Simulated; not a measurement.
# NaHg3Be2F8, PBE: a self-consistent calculation at fixed positions

Program: an electronic-structure code (development build), plane waves with its own PAW datasets. The cell is a known structure type with other elements put in, at an estimated volume. It was generated, and needn't be a real material.

## Input

Lengths are in Å, energies in eV and positions fractional. Keys for the starting density, mixing and convergence are left out.

```yaml
crystal:
  lattice:
    - [5.406635, 0.0, 0.0]
    - [-2.703318, 4.682286, 0.0]
    - [0.0, 0.0, 7.037474]
  atoms:
    - { symbol: Na, position: [0.0, 0.0, 0.0] }
    - { symbol: Hg, position: [0.0, 0.0, 0.5] }
    - { symbol: Hg, position: [0.3333, 0.6667, 0.145] }
    - { symbol: Hg, position: [0.6667, 0.3333, 0.855] }
    - { symbol: Be, position: [0.3333, 0.6667, 0.743] }
    - { symbol: Be, position: [0.6667, 0.3333, 0.257] }
    - { symbol: F, position: [0.3333, 0.6667, 0.542] }
    - { symbol: F, position: [0.6667, 0.3333, 0.458] }
    - { symbol: F, position: [0.188, 0.812, 0.827] }
    - { symbol: F, position: [0.188, 0.376, 0.827] }
    - { symbol: F, position: [0.624, 0.812, 0.827] }
    - { symbol: F, position: [0.812, 0.188, 0.173] }
    - { symbol: F, position: [0.376, 0.188, 0.173] }
    - { symbol: F, position: [0.812, 0.624, 0.173] }
kpoints:
  mp_grid: { grid: [4, 4, 3], shift: [0.0, 0.0, 0.5] }
magnetization:
  spin_polarized: false
scf:
  occupations: { method: fermi_dirac }
  lower_state_search: "off"
hamiltonian:
  pseudopotentials: { kind: paw }
  xc: pbe
basis:
  ecutwfc: 420
```

## Result

- Free energy: -49584.5486 eV per cell, -3541.7535 eV per atom (its zero depends on the PAW datasets)
- Energy extrapolated to zero smearing: -49584.4604 eV per cell
- Valence electrons: 129
- k-points at the start of the run: 17
- Spin: not polarised

Electrons near each atom are the smooth valence density's integral over a sphere (radii in Å: Na 1.40, Hg 1.40, Be 1.31, F 0.96). The spheres may overlap, only waves up to 11 Å⁻¹ are summed, and the values aren't ionic charges.

| Atom | Electrons |
|---|---|
| Na 1 | 8.82 |
| Hg 2 | 18.34 |
| Hg 3 | 18.32 |
| Hg 4 | 18.32 |
| Be 5 | 7.89 |
| Be 6 | 7.89 |
| F 7 | 6.78 |
| F 8 | 6.78 |
| F 9 | 6.78 |
| F 10 | 6.78 |
| F 11 | 6.78 |
| F 12 | 6.78 |
| F 13 | 6.78 |
| F 14 | 6.78 |

Long-wave Fourier components of the smooth valence density, as its integral over the cell times exp(-iG·r), in electrons:

| h k l | d, Å | Re | Im |
|---|---|---|---|
| 0 0 1 | 7.037 | 17.8 | 0.00 |
| 0 1 0 | 4.682 | 0.88 | 0.00 |
| 1 0 0 | 4.682 | 0.88 | 0.00 |
| 1 -1 0 | 4.682 | 0.85 | 0.00 |
| 0 1 1 | 3.898 | -6.75 | 0.00 |
| 0 1 -1 | 3.898 | -14.1 | 0.00 |
| 1 0 1 | 3.898 | -14.1 | 0.00 |
| 1 0 -1 | 3.898 | -6.75 | 0.00 |
| 1 -1 1 | 3.898 | -6.76 | 0.00 |
| 1 -1 -1 | 3.898 | -14.1 | 0.00 |
| 0 0 2 | 3.519 | 3.11 | 0.00 |
| 0 1 2 | 2.813 | 31.4 | 0.00 |
| 0 1 -2 | 2.813 | 2.21 | 0.00 |
| 1 0 2 | 2.813 | 2.21 | 0.00 |

This state isn't known to be the ground state.
